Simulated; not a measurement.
# RbSmO2, a composed functional: a self-consistent calculation at fixed positions

Program: an electronic-structure code (development build), plane waves with its own PAW datasets. The cell is a known structure type with other elements put in, then strained and with its atoms displaced. It was generated, and needn't be a real material.

## Input

Lengths are in Å, energies in eV and positions fractional. Keys for the starting density, mixing and convergence are left out.

```yaml
crystal:
  lattice:
    - [3.679616, 0.039484, -0.029312]
    - [-1.805614, 3.220723, 0.019617]
    - [-1.877817, 1.070069, 6.174241]
  atoms:
    - { symbol: Rb, position: [0.057683, 0.914318, 0.036049] }
    - { symbol: Sm, position: [0.507304, 0.523363, 0.492521], spin: 5.0 }
    - { symbol: O, position: [0.228655, 0.723416, 0.754] }
    - { symbol: O, position: [0.762836, 0.188365, 0.300377] }
kpoints:
  mp_grid: { grid: [6, 6, 3], shift: [0, 0, 0] }
magnetization:
  spin_polarized: true
scf:
  occupations: { method: fermi_dirac }
hamiltonian:
  pseudopotentials: { kind: paw }
  xc: { exchange: pbe, correlation: pbe, exx: { coeff: 0.092 } }
basis:
  ecutwfc: 420
```

## Result

- Free energy: -12650.8793 eV per cell, -3162.7198 eV per atom (its zero depends on the PAW datasets)
- Energy extrapolated to zero smearing: -12650.8789 eV per cell
- Valence electrons: 37
- k-points at the start of the run: 56
- Spin: collinear
- Total spin moment of the cell: about 5.0 μB

Electrons near each atom are the smooth valence density's integral over a sphere (radii in Å: Rb 1.40, Sm 1.40, O 0.95). The spheres may overlap, only waves up to 11 Å⁻¹ are summed, and the values aren't ionic charges. The spin moments are the program's own, from other spheres that don't overlap.

| Atom | Electrons | Spin moment, μB |
|---|---|---|
| Rb 1 | 7.60 | 0.00 |
| Sm 2 | 13.58 | 4.98 |
| O 3 | 5.54 | -0.14 |
| O 4 | 5.66 | -0.08 |

Long-wave Fourier components of the smooth valence density, as its integral over the cell times exp(-iG·r), in electrons:

| h k l | d, Å | Re | Im |
|---|---|---|---|
| 0 0 1 | 6.157 | -7.84 | -1.90 |
| 0 1 0 | 3.189 | -4.08 | 3.93 |
| 1 0 0 | 3.174 | -3.81 | -1.13 |
| 1 -1 -1 | 3.133 | -6.15 | -3.22 |
| 0 0 2 | 3.079 | 4.31 | 1.92 |
| 0 1 1 | 3.061 | 3.61 | -0.56 |
| 1 0 -1 | 3.060 | 3.91 | -3.21 |
| 1 -1 0 | 2.984 | 2.51 | -0.17 |
| 0 1 -1 | 2.648 | 17.3 | 4.48 |
| 1 -1 -2 | 2.633 | 19.0 | -0.70 |
| 1 0 1 | 2.631 | 18.4 | -3.05 |
| 1 0 -2 | 2.446 | -2.49 | 1.78 |
| 0 1 2 | 2.440 | -2.49 | 0.53 |
| 1 -1 1 | 2.388 | -2.94 | -4.68 |

This state isn't known to be the ground state. An open f shell has many self-consistent states, and a run often ends in a higher one.
